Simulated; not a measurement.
# Al5Cu10Mn5, PBE: a self-consistent calculation at fixed positions

Program: an electronic-structure code (development build), plane waves with its own PAW datasets. The cell is a slab in vacuum. It was generated, and needn't be a real material.

## Input

Lengths are in Å, energies in eV and positions fractional. Keys for the starting density, mixing and convergence are left out.

```yaml
crystal:
  lattice:
    - [4.084148, 0.0, 0.0]
    - [2.077865, 3.530438, 0.0]
    - [0.0, 0.0, 27.537854]
  atoms:
    - { symbol: Al, position: [0.295247, 0.304159, 0.105043] }
    - { symbol: Al, position: [0.628901, 0.658826, 0.218243] }
    - { symbol: Al, position: [0.990038, 0.880508, 0.348928] }
    - { symbol: Al, position: [0.352203, 0.263259, 0.471428] }
    - { symbol: Al, position: [0.748215, 0.432789, 0.588068] }
    - { symbol: Cu, position: [0.320602, 0.238071, 0.022656] }
    - { symbol: Cu, position: [0.687394, 0.642845, 0.130448] }
    - { symbol: Cu, position: [0.93761, 0.928681, 0.256397] }
    - { symbol: Cu, position: [0.383167, 0.215784, 0.378551] }
    - { symbol: Cu, position: [0.583725, 0.606349, 0.489824] }
    - { symbol: Cu, position: [0.987827, 0.923269, 0.079367] }
    - { symbol: Cu, position: [0.341806, 0.205189, 0.196097] }
    - { symbol: Cu, position: [0.648663, 0.569321, 0.313618] }
    - { symbol: Cu, position: [0.017419, 0.93698, 0.435472] }
    - { symbol: Cu, position: [0.354108, 0.262618, 0.55586] }
    - { symbol: Mn, position: [0.665874, 0.55068, 0.05193] }
    - { symbol: Mn, position: [0.048554, 0.891036, 0.170447] }
    - { symbol: Mn, position: [0.287067, 0.216988, 0.285316] }
    - { symbol: Mn, position: [0.600167, 0.642088, 0.412142] }
    - { symbol: Mn, position: [0.024645, 0.90326, 0.532785] }
kpoints:
  mp_grid: { grid: [5, 5, 1], shift: [0.0, 0.0, 0.0] }
magnetization:
  spin_polarized: false
scf:
  occupations: { method: fermi_dirac }
  lower_state_search: "off"
hamiltonian:
  pseudopotentials: { kind: paw }
  xc: pbe
basis:
  ecutwfc: 420
```

## Result

- Free energy: -88422.7542 eV per cell, -4421.1377 eV per atom (its zero depends on the PAW datasets)
- Energy extrapolated to zero smearing: -88422.2453 eV per cell
- Valence electrons: 280
- k-points at the start of the run: 13
- Spin: not polarised

Electrons near each atom are the smooth valence density's integral over a sphere (radii in Å: Al 1.40, Cu 1.40, Mn 1.40). The spheres may overlap, only waves up to 11 Å⁻¹ are summed, and the values aren't ionic charges.

| Atom | Electrons |
|---|---|
| Al 1 | 2.74 |
| Al 2 | 2.90 |
| Al 3 | 2.48 |
| Al 4 | 2.72 |
| Al 5 | 2.12 |
| Cu 6 | 18.49 |
| Cu 7 | 19.23 |
| Cu 8 | 18.99 |
| Cu 9 | 19.00 |
| Cu 10 | 19.26 |
| Cu 11 | 18.98 |
| Cu 12 | 19.20 |
| Cu 13 | 18.85 |
| Cu 14 | 19.15 |
| Cu 15 | 19.02 |
| Mn 16 | 14.75 |
| Mn 17 | 14.88 |
| Mn 18 | 14.74 |
| Mn 19 | 15.11 |
| Mn 20 | 14.68 |

Long-wave Fourier components of the smooth valence density, as its integral over the cell times exp(-iG·r), in electrons:

| h k l | d, Å | Re | Im |
|---|---|---|---|
| 0 0 1 | 27.538 | -34.8 | -138 |
| 0 0 2 | 13.769 | 38.8 | -24.3 |
| 0 0 3 | 9.179 | -23.8 | -26.8 |
| 0 0 4 | 6.885 | 18.5 | -32.2 |
| 0 0 5 | 5.508 | -3.87 | -10.1 |
| 0 0 6 | 4.590 | -11.4 | -27.2 |
| 0 0 7 | 3.934 | 23.8 | -0.65 |
| 1 1 0 | 3.551 | -1.93 | -2.29 |
| 0 1 0 | 3.530 | 15.5 | 1.62 |
| 1 1 1 | 3.522 | -21.3 | 4.57 |
| 1 1 -1 | 3.522 | -9.08 | -3.29 |
| 1 0 0 | 3.520 | -15.4 | -9.61 |
| 0 1 1 | 3.502 | 8.45 | -15.8 |
| 0 1 -1 | 3.502 | -6.25 | 11.1 |

This state isn't known to be the ground state.
